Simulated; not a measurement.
# Mo2InO8Cs, a composed functional: a self-consistent calculation at fixed positions

Program: an electronic-structure code (development build), plane waves with its own PAW datasets. The cell is a known structure type with other elements put in, at an estimated volume. It was generated, and needn't be a real material.

## Input

Lengths are in Å, energies in eV and positions fractional. Keys for the starting density, mixing and convergence are left out.

```yaml
crystal:
  lattice:
    - [5.8242, 0.0, 0.0]
    - [-2.9121, 5.043905, 0.0]
    - [0.0, 0.0, 7.632435]
  atoms:
    - { symbol: Mo, position: [0.3333, 0.6667, 0.24013] }
    - { symbol: Mo, position: [0.6667, 0.3333, 0.75987] }
    - { symbol: In, position: [0.0, 0.0, 0.0] }
    - { symbol: O, position: [0.3333, 0.6667, 0.4935] }
    - { symbol: O, position: [0.6667, 0.3333, 0.5065] }
    - { symbol: Cs, position: [0.0, 0.0, 0.5] }
    - { symbol: O, position: [0.151, 0.302, 0.1738] }
    - { symbol: O, position: [0.698, 0.849, 0.1738] }
    - { symbol: O, position: [0.151, 0.849, 0.1738] }
    - { symbol: O, position: [0.302, 0.151, 0.8262] }
    - { symbol: O, position: [0.849, 0.698, 0.8262] }
    - { symbol: O, position: [0.849, 0.151, 0.8262] }
kpoints:
  mp_grid: { grid: [4, 4, 3], shift: [0.0, 0.0, 0.0] }
magnetization:
  spin_polarized: false
scf:
  occupations: { method: methfessel_paxton, width: 0.0272 }
  lower_state_search: "off"
hamiltonian:
  pseudopotentials: { kind: paw }
  xc:
    exchange: { pbe: { weight: 1.0, kappa: 1.006, mu: 0.2684 } }
    correlation: lda
total_charge: 2
basis:
  ecutwfc: 420
```

## Result

- Free energy: -26208.1373 eV per cell, -2184.0114 eV per atom (its zero depends on the PAW datasets)
- Energy extrapolated to zero smearing: -26208.1369 eV per cell
- Valence electrons: 96
- k-points at the start of the run: 17
- Spin: not polarised

Electrons near each atom are the smooth valence density's integral over a sphere (radii in Å: Mo 1.40, In 1.40, O 0.95, Cs 1.40). The spheres may overlap, only waves up to 11 Å⁻¹ are summed, and the values aren't ionic charges.

| Atom | Electrons |
|---|---|
| Mo 1 | 12.89 |
| Mo 2 | 12.89 |
| In 3 | 12.05 |
| O 4 | 5.40 |
| O 5 | 5.40 |
| Cs 6 | 6.70 |
| O 7 | 5.63 |
| O 8 | 5.63 |
| O 9 | 5.63 |
| O 10 | 5.63 |
| O 11 | 5.63 |
| O 12 | 5.63 |

Long-wave Fourier components of the smooth valence density, as its integral over the cell times exp(-iG·r), in electrons:

| h k l | d, Å | Re | Im |
|---|---|---|---|
| 0 0 1 | 7.632 | 10.0 | 0.00 |
| 1 -1 0 | 5.044 | 9.21 | 0.00 |
| 1 0 0 | 5.044 | 9.22 | 0.00 |
| 0 1 0 | 5.044 | 9.22 | 0.00 |
| 1 -1 1 | 4.208 | 36.1 | 0.00 |
| 1 -1 -1 | 4.208 | -10.3 | 0.00 |
| 1 0 1 | 4.208 | -10.3 | 0.00 |
| 1 0 -1 | 4.208 | 36.1 | 0.00 |
| 0 1 1 | 4.208 | 36.1 | 0.00 |
| 0 1 -1 | 4.208 | -10.3 | 0.00 |
| 0 0 2 | 3.816 | -12.2 | 0.00 |
| 1 -1 2 | 3.043 | 15.4 | 0.00 |
| 1 -1 -2 | 3.043 | 3.50 | 0.00 |
| 1 0 2 | 3.043 | 3.50 | 0.00 |

This state isn't known to be the ground state.
